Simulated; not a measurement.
# NiIrO2, a composed functional: a self-consistent calculation at fixed positions

Program: an electronic-structure code (development build), plane waves with its own PAW datasets. The cell is a known structure type with other elements put in, then strained and with its atoms displaced. It was generated, and needn't be a real material.

## Input

Lengths are in Å, energies in eV and positions fractional. Keys for the starting density, mixing and convergence are left out.

```yaml
crystal:
  lattice:
    - [1.355645, 2.456106, -0.031109]
    - [-1.379269, 2.469745, -0.044734]
    - [0.032689, -1.721701, 4.96643]
  atoms:
    - { symbol: Ni, position: [0.475281, 0.561911, 0.458565], spin: 2.0 }
    - { symbol: Ir, position: [0.037443, 0.002929, 0.029879], spin: -1.0 }
    - { symbol: O, position: [0.160121, 0.221976, 0.707472] }
    - { symbol: O, position: [0.815476, 0.679517, 0.305828] }
kpoints:
  mp_grid: { grid: [8, 7, 4], shift: [0, 0, 0] }
magnetization:
  spin_polarized: true
scf:
  occupations: { method: fermi_dirac }
hamiltonian:
  pseudopotentials: { kind: paw }
  xc: { exchange: pbesol, correlation: pbesol, exx: { coeff: 0.213 } }
basis:
  ecutwfc: 420
```

## Result

- Free energy: -18758.7750 eV per cell, -4689.6938 eV per atom (its zero depends on the PAW datasets)
- Energy extrapolated to zero smearing: -18758.7742 eV per cell
- Valence electrons: 47
- k-points at the start of the run: 114
- Spin: collinear
- Total spin moment of the cell: about 1.0 μB

Electrons near each atom are the smooth valence density's integral over a sphere (radii in Å: Ni 1.38, Ir 1.40, O 0.95). The spheres may overlap, only waves up to 11 Å⁻¹ are summed, and the values aren't ionic charges. The spin moments are the program's own, from other spheres that don't overlap.

| Atom | Electrons | Spin moment, μB |
|---|---|---|
| Ni 1 | 20.12 | 1.28 |
| Ir 2 | 16.46 | -0.38 |
| O 3 | 5.77 | 0.04 |
| O 4 | 6.20 | 0.07 |

Long-wave Fourier components of the smooth valence density, as its integral over the cell times exp(-iG·r), in electrons:

| h k l | d, Å | Re | Im |
|---|---|---|---|
| 0 0 1 | 4.939 | -5.18 | -6.46 |
| 0 0 2 | 2.470 | 11.9 | 3.56 |
| 1 1 -1 | 2.441 | -3.19 | 5.11 |
| 0 1 0 | 2.361 | -4.35 | 4.05 |
| 1 0 0 | 2.349 | -1.14 | -3.29 |
| 1 1 0 | 2.315 | 12.2 | -7.13 |
| 0 1 -1 | 2.300 | 10.4 | -8.07 |
| 1 0 -1 | 2.271 | 11.8 | -2.36 |
| 1 1 -2 | 2.081 | 19.4 | -3.92 |
| 1 0 1 | 1.997 | 18.9 | 2.00 |
| 0 1 1 | 1.993 | 21.7 | -1.01 |
| 0 1 -2 | 1.887 | 2.31 | 11.2 |
| 1 1 1 | 1.865 | -2.15 | -1.27 |
| 1 0 -2 | 1.862 | -3.50 | 4.37 |

This state isn't known to be the ground state.
